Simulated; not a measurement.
# B7P8, r2SCAN: a self-consistent calculation at fixed positions

Program: an electronic-structure code (development build), plane waves with its own PAW datasets. The cell is a crystal's, with a point defect. It was generated, and needn't be a real material.

## Input

Lengths are in Å, energies in eV and positions fractional. Keys for the starting density, mixing and convergence are left out.

```yaml
crystal:
  lattice:
    - [0.0, 4.52483754, 4.52483754]
    - [4.52483754, 0.0, 4.52483754]
    - [4.52483754, 4.52483754, 0.0]
  atoms:
    - { symbol: B, position: [0.0, 0.0, 0.5], spin: 0.6 }
    - { symbol: B, position: [0.0, 0.5, 0.0], spin: 0.6 }
    - { symbol: B, position: [0.0, 0.5, 0.5], spin: 0.6 }
    - { symbol: B, position: [0.5, 0.0, 0.0], spin: 0.6 }
    - { symbol: B, position: [0.5, 0.0, 0.5], spin: 0.6 }
    - { symbol: B, position: [0.5, 0.5, 0.0], spin: 0.6 }
    - { symbol: B, position: [0.5, 0.5, 0.5], spin: 0.6 }
    - { symbol: P, position: [0.127254099, 0.127254099, 0.127254099], spin: 1.85 }
    - { symbol: P, position: [0.127254099, 0.127254099, 0.618237703], spin: -1.85 }
    - { symbol: P, position: [0.127254099, 0.618237703, 0.127254099], spin: -1.85 }
    - { symbol: P, position: [0.125, 0.625, 0.625], spin: 0.6 }
    - { symbol: P, position: [0.618237703, 0.127254099, 0.127254099], spin: -1.85 }
    - { symbol: P, position: [0.625, 0.125, 0.625], spin: 0.6 }
    - { symbol: P, position: [0.625, 0.625, 0.125], spin: 0.6 }
    - { symbol: P, position: [0.625, 0.625, 0.625], spin: 0.6 }
kpoints:
  mp_grid: { grid: [4, 4, 4], shift: [0.0, 0.0, 0.0] }
magnetization:
  spin_polarized: true
scf:
  occupations: { method: gaussian, width: 0.0201 }
  lower_state_search: "off"
hamiltonian:
  pseudopotentials: { kind: paw }
  xc: r2scan
basis:
  ecutwfc: 500
```

## Result

- Free energy: -7173.2667 eV per cell, -478.2178 eV per atom (its zero depends on the PAW datasets)
- Valence electrons: 61
- Spin: collinear
- Total spin moment of the cell: about -0.7 μB

Electrons near each atom are the smooth valence density's integral over a sphere (radii in Å: B 1.15, P 1.39). The spheres may overlap, only waves up to 11 Å⁻¹ are summed, and the values aren't ionic charges. The spin moments are the program's own, from other spheres that don't overlap.

| Atom | Electrons | Spin moment, μB |
|---|---|---|
| B 1 | 3.32 | 0.00 |
| B 2 | 3.32 | 0.00 |
| B 3 | 3.32 | 0.00 |
| B 4 | 3.32 | 0.00 |
| B 5 | 3.32 | 0.00 |
| B 6 | 3.32 | 0.00 |
| B 7 | 3.33 | 0.00 |
| P 8 | 4.92 | -0.06 |
| P 9 | 4.92 | -0.06 |
| P 10 | 4.92 | -0.06 |
| P 11 | 5.22 | 0.00 |
| P 12 | 4.92 | -0.06 |
| P 13 | 5.22 | 0.00 |
| P 14 | 5.22 | 0.00 |
| P 15 | 5.22 | 0.00 |

Long-wave Fourier components of the smooth valence density, as its integral over the cell times exp(-iG·r), in electrons:

| h k l | d, Å | Re | Im |
|---|---|---|---|
| 0 0 1 | 5.225 | -2.48 | -0.24 |
| 0 1 0 | 5.225 | -2.48 | -0.24 |
| 1 0 0 | 5.225 | -2.48 | -0.24 |
| 1 1 1 | 5.225 | -2.48 | 0.24 |
| 0 1 1 | 4.525 | -2.47 | 0.00 |
| 1 0 1 | 4.525 | -2.47 | 0.00 |
| 1 1 0 | 4.525 | -2.47 | 0.00 |
| 0 1 -1 | 3.200 | -1.47 | 0.00 |
| 1 0 -1 | 3.200 | -1.47 | 0.00 |
| 1 1 2 | 3.200 | -1.47 | 0.00 |
| 1 -1 0 | 3.200 | -1.47 | 0.00 |
| 1 2 1 | 3.200 | -1.47 | 0.00 |
| 2 1 1 | 3.200 | -1.47 | 0.00 |
| 1 1 -1 | 2.729 | -1.21 | -0.11 |

This state isn't known to be the ground state.
